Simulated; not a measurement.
# CoBr2, a composed functional: a self-consistent calculation at fixed positions

Program: an electronic-structure code (development build), plane waves with its own PAW datasets. The cell is a known structure type with other elements put in, at an estimated volume. It was generated, and needn't be a real material.

## Input

Lengths are in Å, energies in eV and positions fractional. Keys for the starting density, mixing and convergence are left out.

```yaml
crystal:
  lattice:
    - [3.652637, 0.0, 0.0]
    - [-1.826318, 3.163279, 0.0]
    - [0.0, -2.108849, 5.955341]
  atoms:
    - { symbol: Co, position: [0.0, 0.0, 0.0] }
    - { symbol: Br, position: [0.25, 0.5, 0.75] }
    - { symbol: Br, position: [0.75, 0.5, 0.25] }
kpoints:
  mp_grid: { grid: [4, 4, 2], shift: [0, 0, 0] }
magnetization:
  spin_polarized: false
scf:
  occupations: { method: fermi_dirac }
hamiltonian:
  pseudopotentials: { kind: paw }
  xc:
    exchange: pbe
    correlation: pbe
    exx: [{ coeff: 0.38, omega: 0.512 }, { coeff: 0.138 }]
basis:
  ecutwfc: 420
```

## Result

The hybrid ran on the mesh above. Its free energy and density were then corrected to a 6×6×3 mesh, by adding the change that a PBE run showed between the two meshes.

- Free energy: -10695.6664 eV per cell, -3565.2221 eV per atom (its zero depends on the PAW datasets)
- Valence electrons: 31
- k-points at the start of the run: 14
- Spin: not polarised

Electrons near each atom are the smooth valence density's integral over a sphere (radii in Å: Co 1.39, Br 1.40). The spheres may overlap, only waves up to 11 Å⁻¹ are summed, and the values aren't ionic charges.

| Atom | Electrons |
|---|---|
| Co 1 | 16.18 |
| Br 2 | 6.13 |
| Br 3 | 6.13 |

Long-wave Fourier components of the smooth valence density, as the integral over the cell of the density times exp(-iG·r), in electrons:

| h k l | d, Å | Re | Im |
|---|---|---|---|
| 0 0 1 | 5.955 | 15.5 | 0.00 |
| 0 1 -1 | 3.115 | 12.8 | 0.00 |
| 1 -1 0 | 3.115 | 12.7 | 0.00 |
| 1 0 0 | 3.115 | 12.7 | 0.00 |
| 0 1 0 | 2.982 | 6.88 | 0.00 |
| 1 -1 1 | 2.982 | 6.88 | 0.00 |
| 1 0 -1 | 2.982 | 6.88 | 0.00 |
| 0 0 2 | 2.978 | 6.91 | 0.00 |
| 0 1 -2 | 2.581 | 15.7 | 0.00 |
| 1 0 1 | 2.581 | 15.5 | 0.00 |
| 1 -1 -1 | 2.581 | 15.5 | 0.00 |
| 0 1 1 | 2.369 | 10.8 | 0.00 |
| 1 0 -2 | 2.369 | 10.9 | 0.00 |
| 1 -1 2 | 2.369 | 10.9 | 0.00 |

This state isn't known to be the ground state. Spin polarisation was switched off, and a magnetic state may lie much lower.
